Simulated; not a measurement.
# As3Ag3Sn3, PBE: a self-consistent calculation at fixed positions

Program: an electronic-structure code (development build), plane waves with its own PAW datasets. The cell is a known structure type with other elements put in, at an estimated volume. It was generated, and needn't be a real material.

## Input

Lengths are in Å, energies in eV and positions fractional. Keys for the starting density, mixing and convergence are left out.

```yaml
crystal:
  lattice:
    - [3.50667, 6.073728, 0.0]
    - [-3.50667, 6.073728, 0.0]
    - [0.0, 0.0, 4.296933]
  atoms:
    - { symbol: As, position: [0.5618, 0.4382, 0.5] }
    - { symbol: As, position: [0.4382, 0.0, 0.5] }
    - { symbol: As, position: [0.0, 0.5618, 0.5] }
    - { symbol: Ag, position: [0.2434, 0.7566, 0.0] }
    - { symbol: Ag, position: [0.7566, 0.0, 0.0] }
    - { symbol: Ag, position: [0.0, 0.2434, 0.0] }
    - { symbol: Sn, position: [0.6667, 0.6666, 0.0] }
    - { symbol: Sn, position: [0.3333, 0.3334, 0.0] }
    - { symbol: Sn, position: [0.0, 0.0, 0.5] }
kpoints:
  mp_grid: { grid: [3, 3, 4], shift: [0.0, 0.0, 0.5] }
magnetization:
  spin_polarized: false
scf:
  occupations: { method: fermi_dirac, width: 0.0517 }
  lower_state_search: "off"
hamiltonian:
  pseudopotentials: { kind: paw }
  xc: pbe
basis:
  ecutwfc: 420
```

## Result

- Free energy: -55409.5271 eV per cell, -6156.6141 eV per atom (its zero depends on the PAW datasets)
- Energy extrapolated to zero smearing: -55409.5137 eV per cell
- Valence electrons: 144
- k-points at the start of the run: 8
- Spin: not polarised

Electrons near each atom are the smooth valence density's integral over a sphere (radii in Å: As 1.40, Ag 1.40, Sn 1.40). The spheres may overlap, only waves up to 11 Å⁻¹ are summed, and the values aren't ionic charges.

| Atom | Electrons |
|---|---|
| As 1 | 13.81 |
| As 2 | 13.81 |
| As 3 | 13.81 |
| Ag 4 | 18.18 |
| Ag 5 | 18.18 |
| Ag 6 | 18.18 |
| Sn 7 | 12.31 |
| Sn 8 | 12.31 |
| Sn 9 | 12.35 |

Long-wave Fourier components of the smooth valence density, as its integral over the cell times exp(-iG·r), in electrons:

| h k l | d, Å | Re | Im |
|---|---|---|---|
| 0 1 0 | 6.074 | 7.00 | 0.00 |
| 1 0 0 | 6.074 | 7.02 | 0.00 |
| 1 1 0 | 6.074 | 7.02 | 0.00 |
| 0 0 1 | 4.297 | 20.2 | 0.00 |
| 0 1 1 | 3.508 | 6.09 | 0.00 |
| 0 1 -1 | 3.508 | 6.09 | 0.00 |
| 1 0 1 | 3.508 | 6.10 | 0.00 |
| 1 0 -1 | 3.508 | 6.10 | 0.00 |
| 1 1 1 | 3.508 | 6.10 | 0.00 |
| 1 1 -1 | 3.508 | 6.10 | 0.00 |
| 1 2 0 | 3.507 | 2.30 | 10.6 |
| 1 -1 0 | 3.507 | 2.30 | 10.6 |
| 2 1 0 | 3.507 | 2.30 | -10.6 |
| 0 2 0 | 3.037 | 11.8 | 0.00 |

This state isn't known to be the ground state.
